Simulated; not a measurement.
# Zr2Sr2H2, a composed functional: a self-consistent calculation at fixed positions

Program: an electronic-structure code (development build), plane waves with its own PAW datasets. The cell is a known structure type with other elements put in, at an estimated volume. It was generated, and needn't be a real material.

## Input

Lengths are in Å, energies in eV and positions fractional. Keys for the starting density, mixing and convergence are left out.

```yaml
crystal:
  lattice:
    - [4.022093, 0.0, 0.0]
    - [0.0, 4.022093, 0.0]
    - [0.0, 0.0, 6.61138]
  atoms:
    - { symbol: Zr, position: [0.25, 0.25, 0.6578] }
    - { symbol: Zr, position: [0.75, 0.75, 0.3422] }
    - { symbol: Sr, position: [0.25, 0.25, 0.1767] }
    - { symbol: Sr, position: [0.75, 0.75, 0.8233] }
    - { symbol: H, position: [0.75, 0.25, 0.0] }
    - { symbol: H, position: [0.25, 0.75, 0.0] }
kpoints:
  mp_grid: { grid: [3, 3, 2], shift: [0, 0, 0] }
magnetization:
  spin_polarized: false
scf:
  occupations: { method: fermi_dirac, width: 0.0225 }
hamiltonian:
  pseudopotentials: { kind: paw }
  xc: { preset: r2scan0, exx: 0.289 }
total_charge: 2
basis:
  ecutwfc: 500
```

## Result

The hybrid ran on the mesh above. Its free energy and density were then corrected to a 5×5×3 mesh, by adding the change that an r2SCAN run showed between the two meshes.

- Free energy: -15548.1982 eV per cell, -2591.3664 eV per atom (its zero depends on the PAW datasets)
- Valence electrons: 44
- k-points at the start of the run: 6
- Spin: not polarised

Electrons near each atom are the smooth valence density's integral over a sphere (radii in Å: Zr 1.40, Sr 1.40, H 0.66). The spheres may overlap, only waves up to 11 Å⁻¹ are summed, and the values aren't ionic charges.

| Atom | Electrons |
|---|---|
| Zr 1 | 9.66 |
| Zr 2 | 9.66 |
| Sr 3 | 8.20 |
| Sr 4 | 8.20 |
| H 5 | 0.64 |
| H 6 | 0.64 |

Long-wave Fourier components of the smooth valence density, as its integral over the cell times exp(-iG·r), in electrons:

| h k l | d, Å | Re | Im |
|---|---|---|---|
| 0 0 1 | 6.611 | -1.98 | 0.00 |
| 0 1 1 | 3.436 | 1.46 | 0.00 |
| 0 1 -1 | 3.436 | -1.46 | 0.00 |
| 1 0 1 | 3.436 | 1.46 | 0.00 |
| 1 0 -1 | 3.436 | -1.46 | 0.00 |
| 0 0 2 | 3.306 | -9.18 | 0.00 |
| 1 1 0 | 2.844 | -17.9 | 0.00 |
| 1 -1 0 | 2.844 | 17.9 | 0.00 |
| 1 1 1 | 2.613 | 3.13 | 0.00 |
| 1 1 -1 | 2.613 | 3.13 | 0.00 |
| 1 -1 1 | 2.613 | -3.13 | 0.00 |
| 1 -1 -1 | 2.613 | -3.13 | 0.00 |
| 0 1 2 | 2.554 | -14.6 | 0.00 |
| 0 1 -2 | 2.554 | 14.6 | 0.00 |

This state isn't known to be the ground state.
